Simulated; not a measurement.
# KMn3P3, r2SCAN: a self-consistent calculation at fixed positions

Program: an electronic-structure code (development build), plane waves with its own PAW datasets. The cell is a crystal's, with a point defect. It was generated, and needn't be a real material.

## Input

Lengths are in Å, energies in eV and positions fractional. Keys for the starting density, mixing and convergence are left out.

```yaml
crystal:
  lattice:
    - [3.980093, 0.000468, 0.004801]
    - [-1.989641, 3.437533, -0.007406]
    - [-1.976905, 1.130032, 10.779235]
  atoms:
    - { symbol: K, position: [0.505631, 0.491298, 0.499857] }
    - { symbol: Mn, position: [0.904888, 0.083355, 0.730008] }
    - { symbol: Mn, position: [0.304199, 0.698982, 0.907695] }
    - { symbol: Mn, position: [0.693141, 0.296292, 0.095385] }
    - { symbol: P, position: [0.221187, 0.774052, 0.686511] }
    - { symbol: P, position: [0.763238, 0.225445, 0.311794] }
    - { symbol: P, position: [0.996705, 0.007876, 0.999605] }
kpoints:
  mp_grid: { grid: [5, 5, 2], shift: [0.5, 0.0, 0.0] }
magnetization:
  spin_polarized: false
scf:
  occupations: { method: cold, width: 0.245 }
  lower_state_search: "off"
hamiltonian:
  pseudopotentials: { kind: paw }
  xc: r2scan
basis:
  ecutwfc: 500
```

## Result

- Free energy: -15527.1816 eV per cell, -2218.1688 eV per atom (its zero depends on the PAW datasets)
- Energy extrapolated to zero smearing: -15527.1623 eV per cell
- Valence electrons: 69
- k-points at the start of the run: 26
- Spin: not polarised

Electrons near each atom are the smooth valence density's integral over a sphere (radii in Å: K 1.40, Mn 1.40, P 1.39). The spheres may overlap, only waves up to 11 Å⁻¹ are summed, and the values aren't ionic charges.

| Atom | Electrons |
|---|---|
| K 1 | 7.95 |
| Mn 2 | 14.46 |
| Mn 3 | 14.36 |
| Mn 4 | 14.26 |
| P 5 | 4.78 |
| P 6 | 4.14 |
| P 7 | 4.59 |

Long-wave Fourier components of the smooth valence density, as its integral over the cell times exp(-iG·r), in electrons:

| h k l | d, Å | Re | Im |
|---|---|---|---|
| 0 0 1 | 10.783 | 14.9 | 14.1 |
| 0 0 2 | 5.392 | 2.84 | -3.54 |
| 0 0 3 | 3.594 | 0.87 | -10.3 |
| 1 0 0 | 3.426 | -1.16 | 6.42 |
| 1 -1 -1 | 3.424 | -0.65 | -5.33 |
| 0 1 0 | 3.420 | 0.29 | -6.03 |
| 1 -1 0 | 3.371 | -9.23 | 9.58 |
| 1 0 -1 | 3.369 | -9.31 | -10.6 |
| 0 1 1 | 3.361 | -9.50 | 10.3 |
| 1 0 1 | 3.170 | 8.66 | 8.04 |
| 0 1 -1 | 3.167 | 10.1 | -8.19 |
| 1 -1 -2 | 3.165 | 9.30 | -8.29 |
| 1 -1 1 | 3.045 | -31.8 | 4.30 |
| 1 0 -2 | 3.040 | -31.8 | -3.73 |

This state isn't known to be the ground state.
